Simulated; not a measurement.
# B8Sc6Zn2, a composed functional: a self-consistent calculation at fixed positions

Program: an electronic-structure code (development build), plane waves with its own PAW datasets. The cell is a known structure type with other elements put in, at an estimated volume. It was generated, and needn't be a real material.

## Input

Lengths are in Å, energies in eV and positions fractional. Keys for the starting density, mixing and convergence are left out.

```yaml
crystal:
  lattice:
    - [5.591909, 0.0, 0.0]
    - [2.795954, -6.118396, 0.0]
    - [1.548846, 0.0, -5.373128]
  atoms:
    - { symbol: B, position: [0.2888, 0.2596, 0.9222] }
    - { symbol: B, position: [0.4516, 0.2596, 0.0778] }
    - { symbol: B, position: [0.7112, 0.7404, 0.0778] }
    - { symbol: B, position: [0.5484, 0.7404, 0.9222] }
    - { symbol: Sc, position: [0.3101, 0.3798, 0.5] }
    - { symbol: Sc, position: [0.6899, 0.6202, 0.5] }
    - { symbol: Sc, position: [0.7575, 0.0, 0.7575] }
    - { symbol: Sc, position: [0.2425, 0.0, 0.2425] }
    - { symbol: B, position: [0.0494, 0.742, 0.4205] }
    - { symbol: B, position: [0.2086, 0.742, 0.5795] }
    - { symbol: B, position: [0.9506, 0.258, 0.5795] }
    - { symbol: B, position: [0.7914, 0.258, 0.4205] }
    - { symbol: Zn, position: [0.26674, 0.0, 0.73315] }
    - { symbol: Zn, position: [0.73326, 0.0, 0.26685] }
    - { symbol: Sc, position: [0.18895, 0.6221, 0.0] }
    - { symbol: Sc, position: [0.81105, 0.3779, 0.0] }
kpoints:
  mp_grid: { grid: [4, 3, 4], shift: [0.0, 0.0, 0.0] }
magnetization:
  spin_polarized: false
scf:
  occupations: { method: fermi_dirac }
  lower_state_search: "off"
hamiltonian:
  pseudopotentials: { kind: paw }
  xc: { exchange: r2scan, correlation: pbe }
basis:
  ecutwfc: 500
```

## Result

- Free energy: -20747.7036 eV per cell, -1296.7315 eV per atom (its zero depends on the PAW datasets)
- Energy extrapolated to zero smearing: -20747.5913 eV per cell
- Valence electrons: 114
- k-points at the start of the run: 26
- Spin: not polarised

Electrons near each atom are the smooth valence density's integral over a sphere (radii in Å: B 1.15, Sc 1.40, Zn 1.40). The spheres may overlap, only waves up to 11 Å⁻¹ are summed, and the values aren't ionic charges.

| Atom | Electrons |
|---|---|
| B 1 | 3.46 |
| B 2 | 3.46 |
| B 3 | 3.46 |
| B 4 | 3.46 |
| Sc 5 | 9.90 |
| Sc 6 | 9.90 |
| Sc 7 | 9.93 |
| Sc 8 | 9.93 |
| B 9 | 3.47 |
| B 10 | 3.47 |
| B 11 | 3.47 |
| B 12 | 3.47 |
| Zn 13 | 11.93 |
| Zn 14 | 11.93 |
| Sc 15 | 9.91 |
| Sc 16 | 9.91 |

Long-wave Fourier components of the smooth valence density, as its integral over the cell times exp(-iG·r), in electrons:

| h k l | d, Å | Re | Im |
|---|---|---|---|
| 0 1 0 | 6.118 | 12.1 | 0.00 |
| 0 0 1 | 5.373 | -1.34 | 0.00 |
| 1 0 0 | 4.920 | -1.20 | 0.00 |
| 1 1 0 | 4.920 | -1.20 | 0.00 |
| 1 0 1 | 4.197 | 9.26 | 0.00 |
| 1 1 1 | 4.197 | 9.26 | 0.00 |
| 0 1 1 | 4.037 | -1.29 | 0.00 |
| 0 1 -1 | 4.037 | -1.29 | 0.00 |
| 1 2 0 | 3.249 | -1.33 | 0.00 |
| 1 -1 0 | 3.249 | -1.33 | 0.00 |
| 1 0 -1 | 3.242 | -3.00 | 0.00 |
| 1 1 -1 | 3.242 | -3.00 | 0.00 |
| 0 2 0 | 3.059 | 19.1 | 0.00 |
| 1 2 1 | 3.013 | -13.9 | 0.00 |

This state isn't known to be the ground state.
